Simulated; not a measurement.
# PtHf, PBEsol: a self-consistent calculation at fixed positions

Program: an electronic-structure code (development build), plane waves with its own PAW datasets. The cell is a known structure type with other elements put in, at an estimated volume. It was generated, and needn't be a real material.

## Input

Lengths are in Å, energies in eV and positions fractional. Keys for the starting density, mixing and convergence are left out.

```yaml
crystal:
  lattice:
    - [3.43469, 0.0, 0.0]
    - [0.0, 3.43469, 0.0]
    - [0.0, 0.0, 3.43469]
  atoms:
    - { symbol: Pt, position: [0.0, 0.0, 0.0] }
    - { symbol: Hf, position: [0.5, 0.5, 0.5] }
kpoints:
  mp_grid: { grid: [5, 5, 5], shift: [0.5, 0.5, 0.5] }
magnetization:
  spin_polarized: false
scf:
  occupations: { method: fermi_dirac }
  lower_state_search: "off"
hamiltonian:
  pseudopotentials: { kind: paw }
  xc: pbesol
basis:
  ecutwfc: 420
```

## Result

- Free energy: -27983.4283 eV per cell, -13991.7142 eV per atom (its zero depends on the PAW datasets)
- Energy extrapolated to zero smearing: -27983.3814 eV per cell
- Valence electrons: 44
- k-points at the start of the run: 10
- Spin: not polarised

Electrons near each atom are the smooth valence density's integral over a sphere (radii in Å: Pt 1.40, Hf 1.40). The spheres may overlap, only waves up to 11 Å⁻¹ are summed, and the values aren't ionic charges.

| Atom | Electrons |
|---|---|
| Pt 1 | 16.93 |
| Hf 2 | 23.78 |

Long-wave Fourier components of the smooth valence density, as its integral over the cell times exp(-iG·r), in electrons:

| h k l | d, Å | Re | Im |
|---|---|---|---|
| 0 0 1 | 3.435 | -6.60 | 0.00 |
| 0 1 0 | 3.435 | -6.60 | 0.00 |
| 1 0 0 | 3.435 | -6.60 | 0.00 |
| 0 1 1 | 2.429 | 23.2 | 0.00 |
| 0 1 -1 | 2.429 | 23.2 | 0.00 |
| 1 0 1 | 2.429 | 23.2 | 0.00 |
| 1 0 -1 | 2.429 | 23.2 | 0.00 |
| 1 1 0 | 2.429 | 23.2 | 0.00 |
| 1 -1 0 | 2.429 | 23.2 | 0.00 |
| 1 1 1 | 1.983 | -5.87 | 0.00 |
| 1 1 -1 | 1.983 | -5.87 | 0.00 |
| 1 -1 1 | 1.983 | -5.87 | 0.00 |
| 1 -1 -1 | 1.983 | -5.87 | 0.00 |
| 0 0 2 | 1.717 | 14.6 | 0.00 |

This state isn't known to be the ground state.
